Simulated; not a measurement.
# InNSc3, r2SCANh: a self-consistent calculation at fixed positions

Program: an electronic-structure code (development build), plane waves with its own PAW datasets. The cell matches entry 1533894 of the Crystallography Open Database, at 0.975 times its volume per atom.

## Input

Lengths are in Å, energies in eV and positions fractional. Keys for the starting density, mixing and convergence are left out.

```yaml
crystal:
  lattice:
    - [4.410918, 0.0, 0.0]
    - [0.0, 4.410918, 0.0]
    - [0.0, 0.0, 4.410918]
  atoms:
    - { symbol: In, position: [0.0, 0.0, 0.0] }
    - { symbol: "N", position: [0.5, 0.5, 0.5] }
    - { symbol: Sc, position: [0.5, 0.5, 0.0] }
    - { symbol: Sc, position: [0.0, 0.5, 0.5] }
    - { symbol: Sc, position: [0.5, 0.0, 0.5] }
kpoints:
  mp_grid: { grid: [3, 3, 3], shift: [0, 0, 0] }
magnetization:
  spin_polarized: false
scf:
  occupations: { method: gaussian, width: 0.0209 }
hamiltonian:
  pseudopotentials: { kind: paw }
  xc: r2scanh
basis:
  ecutwfc: 500
```

## Result

The hybrid ran on the mesh above. Its free energy and density were then corrected to a 4×4×4 mesh, by adding the change that an r2SCAN run showed between the two meshes.

- Free energy: -12423.6500 eV per cell, -2484.7300 eV per atom (its zero depends on the PAW datasets)
- Valence electrons: 51
- k-points at the start of the run: 4
- Spin: not polarised

Electrons near each atom are the smooth valence density's integral over a sphere (radii in Å: In 1.40, N 1.02, Sc 1.40). The spheres may overlap, only waves up to 11 Å⁻¹ are summed, and the values aren't ionic charges.

| Atom | Electrons |
|---|---|
| In 1 | 11.72 |
| N 2 | 5.00 |
| Sc 3 | 9.71 |
| Sc 4 | 9.71 |
| Sc 5 | 9.71 |

Long-wave Fourier components of the smooth valence density, as its integral over the cell times exp(-iG·r), in electrons:

| h k l | d, Å | Re | Im |
|---|---|---|---|
| 0 0 1 | 4.411 | -2.51 | 0.00 |
| 0 1 0 | 4.411 | -2.51 | 0.00 |
| 1 0 0 | 4.411 | -2.51 | 0.00 |
| 0 1 1 | 3.119 | 4.98 | 0.00 |
| 0 1 -1 | 3.119 | 4.98 | 0.00 |
| 1 0 1 | 3.119 | 4.98 | 0.00 |
| 1 0 -1 | 3.119 | 4.98 | 0.00 |
| 1 1 0 | 3.119 | 4.98 | 0.00 |
| 1 -1 0 | 3.119 | 4.98 | 0.00 |
| 1 1 1 | 2.547 | 19.6 | 0.00 |
| 1 1 -1 | 2.547 | 19.6 | 0.00 |
| 1 -1 1 | 2.547 | 19.6 | 0.00 |
| 1 -1 -1 | 2.547 | 19.6 | 0.00 |
| 0 0 2 | 2.205 | 21.7 | 0.00 |

This state isn't known to be the ground state.
